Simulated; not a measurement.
# I2O2BrCl, r2SCAN: a self-consistent calculation at fixed positions

Program: an electronic-structure code (development build), plane waves with its own PAW datasets. The cell is a crystal's, with a point defect. It was generated, and needn't be a real material.

## Input

Lengths are in Å, energies in eV and positions fractional. Keys for the starting density, mixing and convergence are left out.

```yaml
crystal:
  lattice:
    - [3.987732, -0.00727, -0.016556]
    - [-0.006483, 3.551124, -0.026743]
    - [-0.035364, -0.064053, 8.460836]
  atoms:
    - { symbol: I, position: [0.98988, 0.498443, 0.122644] }
    - { symbol: I, position: [0.473201, 0.015501, 0.897692] }
    - { symbol: O, position: [0.01544, 0.986395, 0.984634] }
    - { symbol: O, position: [0.494934, 0.51681, 0.02256] }
    - { symbol: Br, position: [0.998355, 0.022623, 0.331501] }
    - { symbol: Cl, position: [0.527142, 0.532573, 0.668529] }
kpoints:
  mp_grid: { grid: [5, 5, 2], shift: [0.0, 0.0, 0.5] }
magnetization:
  spin_polarized: false
scf:
  occupations: { method: fermi_dirac, width: 0.0227 }
  lower_state_search: "off"
hamiltonian:
  pseudopotentials: { kind: paw }
  xc: r2scan
total_charge: -1
basis:
  ecutwfc: 500
```

## Result

- Free energy: -20047.1731 eV per cell, -3341.1955 eV per atom (its zero depends on the PAW datasets)
- Energy extrapolated to zero smearing: -20047.1710 eV per cell
- Valence electrons: 61
- k-points at the start of the run: 25
- Spin: not polarised

Electrons near each atom are the smooth valence density's integral over a sphere (radii in Å: I 1.40, O 0.95, Br 1.40, Cl 1.28). The spheres may overlap, only waves up to 11 Å⁻¹ are summed, and the values aren't ionic charges.

| Atom | Electrons |
|---|---|
| I 1 | 15.60 |
| I 2 | 15.59 |
| O 3 | 5.87 |
| O 4 | 5.87 |
| Br 5 | 6.39 |
| Cl 6 | 6.33 |

Long-wave Fourier components of the smooth valence density, as its integral over the cell times exp(-iG·r), in electrons:

| h k l | d, Å | Re | Im |
|---|---|---|---|
| 0 0 1 | 8.460 | 28.9 | -1.61 |
| 0 0 2 | 4.230 | 8.93 | -1.48 |
| 1 0 0 | 3.988 | -0.37 | -1.05 |
| 1 0 -1 | 3.619 | -1.68 | 18.7 |
| 1 0 1 | 3.595 | 0.53 | -22.6 |
| 0 1 0 | 3.551 | -0.65 | 0.03 |
| 0 1 -1 | 3.292 | 1.66 | -9.05 |
| 0 1 1 | 3.257 | 0.64 | 8.59 |
| 1 0 -2 | 2.914 | -4.76 | 10.5 |
| 1 0 2 | 2.889 | 0.64 | -12.9 |
| 0 0 3 | 2.820 | 3.95 | 1.30 |
| 0 1 -2 | 2.740 | 1.09 | -24.4 |
| 0 1 2 | 2.700 | 4.38 | 24.7 |
| 1 -1 0 | 2.657 | -4.57 | -2.58 |

This state isn't known to be the ground state.
